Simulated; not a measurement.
# GaY, a composed functional: a self-consistent calculation at fixed positions

Program: an electronic-structure code (development build), plane waves with its own PAW datasets. The system is an isolated atom, molecule or cluster in a periodic box.

## Input

Lengths are in Å, energies in eV and positions fractional. Keys for the starting density, mixing and convergence are left out.

```yaml
crystal:
  lattice:
    - [11.702583, 0.0, 0.0]
    - [0.0, 10.522632, 0.0]
    - [0.0, 0.0, 10.764849]
  atoms:
    - { symbol: Ga, position: [0.595038669, 0.534143156, 0.549217342], spin: 2.0 }
    - { symbol: "Y", position: [0.404961331, 0.465856844, 0.450782658] }
kpoints:
  mp_grid: { grid: [1, 1, 1], shift: [0.0, 0.0, 0.0] }
magnetization:
  spin_polarized: true
scf:
  occupations: { method: fermi_dirac }
hamiltonian:
  pseudopotentials: { kind: paw }
  xc: { exchange: r2scan, correlation: pbesol }
basis:
  ecutwfc: 500
```

## Result

- Free energy: -7656.2591 eV per cell, -3828.1296 eV per atom (its zero depends on the PAW datasets)
- Energy extrapolated to zero smearing: -7656.2584 eV per cell
- Valence electrons: 24
- k-points at the start of the run: 1
- Spin: collinear
- Total spin moment of the cell: about 2.0 μB

Electrons near each atom are the smooth valence density's integral over a sphere (radii in Å: Ga 1.40, Y 1.40). The spheres may overlap, only waves up to 11 Å⁻¹ are summed, and the values aren't ionic charges. The spin moments are the program's own, from other spheres that don't overlap.

| Atom | Electrons | Spin moment, μB |
|---|---|---|
| Ga 1 | 11.77 | 0.34 |
| Y 2 | 8.81 | 0.43 |

Long-wave Fourier components of the smooth valence density, as its integral over the cell times exp(-iG·r), in electrons:

| h k l | d, Å | Re | Im |
|---|---|---|---|
| 1 0 0 | 11.703 | -18.9 | 1.51 |
| 0 0 1 | 10.765 | -21.6 | 0.83 |
| 0 1 0 | 10.523 | -22.1 | 0.58 |
| 1 0 1 | 7.923 | 13.4 | -2.35 |
| 1 0 -1 | 7.923 | 20.8 | -0.83 |
| 1 1 0 | 7.825 | 14.9 | -2.16 |
| 1 -1 0 | 7.825 | 20.1 | -1.09 |
| 0 1 1 | 7.525 | 18.6 | -1.49 |
| 0 1 -1 | 7.525 | 21.4 | 0.28 |
| 1 1 1 | 6.329 | -9.06 | 2.89 |
| 1 1 -1 | 6.329 | -18.1 | 1.50 |
| 1 -1 1 | 6.329 | -15.9 | 2.00 |
| 1 -1 -1 | 6.329 | -20.6 | 0.23 |
| 2 0 0 | 5.851 | 7.53 | -3.05 |

This state isn't known to be the ground state.
